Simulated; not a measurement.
# Bi4I4S4Cu4, PBE: a self-consistent calculation at fixed positions

Program: an electronic-structure code (development build), plane waves with its own PAW datasets. The cell is a known structure type with other elements put in, then strained and with its atoms displaced. It was generated, and needn't be a real material.

## Input

Lengths are in Å, energies in eV and positions fractional. Keys for the starting density, mixing and convergence are left out.

```yaml
crystal:
  lattice:
    - [10.143909, -0.04859, -0.024305]
    - [-0.044584, 9.315072, -0.019842]
    - [-0.010048, -0.00894, 4.237298]
  atoms:
    - { symbol: Bi, position: [0.222382, 0.224999, 0.435862] }
    - { symbol: Bi, position: [0.764448, 0.783756, 0.479692] }
    - { symbol: I, position: [0.261169, 0.98828, 0.992825] }
    - { symbol: I, position: [0.765365, 0.018369, 0.965279] }
    - { symbol: Bi, position: [0.505545, 0.504537, 0.447187] }
    - { symbol: Bi, position: [0.00379, 0.512158, 0.462631] }
    - { symbol: S, position: [0.445563, 0.239558, 0.475905] }
    - { symbol: S, position: [0.508676, 0.736359, 0.494707] }
    - { symbol: S, position: [0.982804, 0.737964, 0.477851] }
    - { symbol: S, position: [0.007572, 0.248457, 0.546927] }
    - { symbol: I, position: [0.257967, 0.527384, 0.951845] }
    - { symbol: I, position: [0.743531, 0.454443, 0.004458] }
    - { symbol: Cu, position: [0.590215, 0.212145, 0.057366] }
    - { symbol: Cu, position: [0.445648, 0.769454, 0.010025] }
    - { symbol: Cu, position: [0.083373, 0.798989, 0.98088] }
    - { symbol: Cu, position: [0.929503, 0.214041, 0.99866] }
kpoints:
  mp_grid: { grid: [2, 2, 4], shift: [0.0, 0.0, 0.5] }
magnetization:
  spin_polarized: false
scf:
  occupations: { method: fermi_dirac }
  lower_state_search: "off"
hamiltonian:
  pseudopotentials: { kind: paw }
  xc: pbe
basis:
  ecutwfc: 420
```

## Result

- Free energy: -109736.6421 eV per cell, -6858.5401 eV per atom (its zero depends on the PAW datasets)
- Energy extrapolated to zero smearing: -109736.5262 eV per cell
- Valence electrons: 228
- k-points at the start of the run: 8
- Spin: not polarised

Electrons near each atom are the smooth valence density's integral over a sphere (radii in Å: Bi 1.40, I 1.40, S 1.32, Cu 1.40). The spheres may overlap, only waves up to 11 Å⁻¹ are summed, and the values aren't ionic charges.

| Atom | Electrons |
|---|---|
| Bi 1 | 13.15 |
| Bi 2 | 13.00 |
| I 3 | 15.16 |
| I 4 | 15.20 |
| Bi 5 | 13.10 |
| Bi 6 | 13.20 |
| S 7 | 5.59 |
| S 8 | 5.83 |
| S 9 | 5.98 |
| S 10 | 5.81 |
| I 11 | 15.08 |
| I 12 | 15.08 |
| Cu 13 | 18.36 |
| Cu 14 | 18.58 |
| Cu 15 | 18.40 |
| Cu 16 | 18.72 |

Long-wave Fourier components of the smooth valence density, as its integral over the cell times exp(-iG·r), in electrons:

| h k l | d, Å | Re | Im |
|---|---|---|---|
| 1 0 0 | 10.143 | 2.61 | 1.43 |
| 0 1 0 | 9.315 | -6.01 | -1.22 |
| 1 -1 0 | 6.894 | -8.27 | 5.22 |
| 1 1 0 | 6.828 | 17.9 | -2.81 |
| 2 0 0 | 5.072 | 2.90 | -1.72 |
| 0 2 0 | 4.657 | -25.6 | -2.79 |
| 2 -1 0 | 4.472 | -15.2 | -5.52 |
| 2 1 0 | 4.436 | -20.7 | 8.57 |
| 1 -2 0 | 4.248 | -0.39 | -5.61 |
| 0 0 1 | 4.237 | 58.6 | -9.39 |
| 1 2 0 | 4.217 | -1.93 | 0.80 |
| 1 0 -1 | 3.917 | -5.86 | -7.23 |
| 1 0 1 | 3.903 | -0.14 | 10.7 |
| 0 1 -1 | 3.863 | 38.1 | -6.47 |

This state isn't known to be the ground state.
